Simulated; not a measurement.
# Hg2Au2P2Se6, a composed functional: a self-consistent calculation at fixed positions

Program: an electronic-structure code (development build), plane waves with its own PAW datasets. The cell is a known structure type with other elements put in, at an estimated volume. It was generated, and needn't be a real material.

## Input

Lengths are in Å, energies in eV and positions fractional. Keys for the starting density, mixing and convergence are left out.

```yaml
crystal:
  lattice:
    - [6.055996, 3.546272, 0.0]
    - [6.055996, -3.546272, 0.0]
    - [-1.916391, -3.546272, -7.118842]
  atoms:
    - { symbol: Hg, position: [0.0527, 0.28499, 0.76771] }
    - { symbol: Hg, position: [0.9473, 0.71501, 0.23229] }
    - { symbol: Au, position: [0.2386, 0.7614, 0.0] }
    - { symbol: Au, position: [0.7614, 0.2386, 0.0] }
    - { symbol: P, position: [0.3787, 0.0303, 0.3484] }
    - { symbol: P, position: [0.6213, 0.9697, 0.6516] }
    - { symbol: Se, position: [0.42261, 0.2355, 0.18711] }
    - { symbol: Se, position: [0.57739, 0.7645, 0.81289] }
    - { symbol: Se, position: [0.99352, 0.80697, 0.67271] }
    - { symbol: Se, position: [0.52032, 0.67919, 0.32729] }
    - { symbol: Se, position: [0.00648, 0.19303, 0.32729] }
    - { symbol: Se, position: [0.47968, 0.32081, 0.67271] }
kpoints:
  mp_grid: { grid: [4, 3, 3], shift: [0.0, 0.5, 0.5] }
magnetization:
  spin_polarized: false
scf:
  occupations: { method: fermi_dirac }
  lower_state_search: "off"
hamiltonian:
  pseudopotentials: { kind: paw }
  xc: { exchange: r2scan, correlation: pbe }
basis:
  ecutwfc: 500
```

## Result

- Free energy: -88359.1879 eV per cell, -7363.2657 eV per atom (its zero depends on the PAW datasets)
- Energy extrapolated to zero smearing: -88359.1007 eV per cell
- Valence electrons: 184
- k-points at the start of the run: 19
- Spin: not polarised

Electrons near each atom are the smooth valence density's integral over a sphere (radii in Å: Hg 1.40, Au 1.40, P 1.39, Se 1.40). The spheres may overlap, only waves up to 11 Å⁻¹ are summed, and the values aren't ionic charges.

| Atom | Electrons |
|---|---|
| Hg 1 | 18.37 |
| Hg 2 | 18.37 |
| Au 3 | 17.91 |
| Au 4 | 17.91 |
| P 5 | 5.15 |
| P 6 | 5.15 |
| Se 7 | 15.08 |
| Se 8 | 15.08 |
| Se 9 | 15.19 |
| Se 10 | 15.20 |
| Se 11 | 15.19 |
| Se 12 | 15.20 |

Long-wave Fourier components of the smooth valence density, as its integral over the cell times exp(-iG·r), in electrons:

| h k l | d, Å | Re | Im |
|---|---|---|---|
| 0 0 1 | 7.119 | 17.7 | 0.00 |
| 0 1 0 | 5.872 | 2.36 | 0.00 |
| 1 0 -1 | 5.872 | 2.36 | 0.00 |
| 1 1 0 | 5.848 | 10.8 | 0.00 |
| 0 1 1 | 5.327 | 5.00 | 0.00 |
| 1 0 0 | 5.327 | 5.00 | 0.00 |
| 1 1 -1 | 5.235 | 18.9 | 0.00 |
| 1 1 1 | 4.034 | 17.1 | 0.00 |
| 1 0 -2 | 4.009 | -4.39 | 0.00 |
| 0 1 -1 | 4.009 | -4.39 | 0.00 |
| 0 0 2 | 3.559 | -46.2 | 0.00 |
| 1 -1 -1 | 3.546 | -17.6 | 0.00 |
| 0 1 2 | 3.515 | -3.38 | 0.00 |
| 1 0 1 | 3.515 | -3.38 | 0.00 |

This state isn't known to be the ground state.
